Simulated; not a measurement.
# TaF6Cs2Tl, PBE: a self-consistent calculation at fixed positions

Program: an electronic-structure code (development build), plane waves with its own PAW datasets. The cell is a known structure type with other elements put in, at an estimated volume. It was generated, and needn't be a real material.

## Input

Lengths are in Å, energies in eV and positions fractional. Keys for the starting density, mixing and convergence are left out.

```yaml
crystal:
  lattice:
    - [0.0, 4.603639, 4.603639]
    - [4.603639, 0.0, 4.603639]
    - [4.603639, 4.603639, 0.0]
  atoms:
    - { symbol: Ta, position: [0.0, 0.0, 0.0] }
    - { symbol: F, position: [0.79, 0.21, 0.21] }
    - { symbol: F, position: [0.21, 0.79, 0.21] }
    - { symbol: F, position: [0.21, 0.79, 0.79] }
    - { symbol: F, position: [0.79, 0.21, 0.79] }
    - { symbol: F, position: [0.21, 0.21, 0.79] }
    - { symbol: F, position: [0.79, 0.79, 0.21] }
    - { symbol: Cs, position: [0.25, 0.25, 0.25] }
    - { symbol: Cs, position: [0.75, 0.75, 0.75] }
    - { symbol: Tl, position: [0.5, 0.5, 0.5] }
kpoints:
  mp_grid: { grid: [4, 4, 4], shift: [0.0, 0.0, 0.0] }
magnetization:
  spin_polarized: false
scf:
  occupations: { method: fermi_dirac }
  lower_state_search: "off"
hamiltonian:
  pseudopotentials: { kind: paw }
  xc: pbe
basis:
  ecutwfc: 420
```

## Result

- Free energy: -37575.0691 eV per cell, -3757.5069 eV per atom (its zero depends on the PAW datasets)
- Energy extrapolated to zero smearing: -37574.9054 eV per cell
- Valence electrons: 86
- k-points at the start of the run: 8
- Spin: not polarised

Electrons near each atom are the smooth valence density's integral over a sphere (radii in Å: Ta 1.40, F 0.96, Cs 1.40, Tl 1.40). The spheres may overlap, only waves up to 11 Å⁻¹ are summed, and the values aren't ionic charges.

| Atom | Electrons |
|---|---|
| Ta 1 | 12.28 |
| F 2 | 6.76 |
| F 3 | 6.76 |
| F 4 | 6.76 |
| F 5 | 6.76 |
| F 6 | 6.76 |
| F 7 | 6.76 |
| Cs 8 | 6.70 |
| Cs 9 | 6.70 |
| Tl 10 | 11.24 |

Long-wave Fourier components of the smooth valence density, as its integral over the cell times exp(-iG·r), in electrons:

| h k l | d, Å | Re | Im |
|---|---|---|---|
| 0 0 1 | 5.316 | 9.32 | 0.00 |
| 0 1 0 | 5.316 | 9.32 | 0.00 |
| 1 0 0 | 5.316 | 9.32 | 0.00 |
| 1 1 1 | 5.316 | 9.32 | 0.00 |
| 0 1 1 | 4.604 | 22.4 | 0.00 |
| 1 0 1 | 4.604 | 22.4 | 0.00 |
| 1 1 0 | 4.604 | 22.4 | 0.00 |
| 1 2 1 | 3.255 | 13.0 | 0.00 |
| 2 1 1 | 3.255 | 13.0 | 0.00 |
| 0 1 -1 | 3.255 | 13.0 | 0.00 |
| 1 0 -1 | 3.255 | 13.0 | 0.00 |
| 1 1 2 | 3.255 | 13.0 | 0.00 |
| 1 -1 0 | 3.255 | 13.0 | 0.00 |
| 0 1 2 | 2.776 | -2.35 | 0.00 |

This state isn't known to be the ground state.
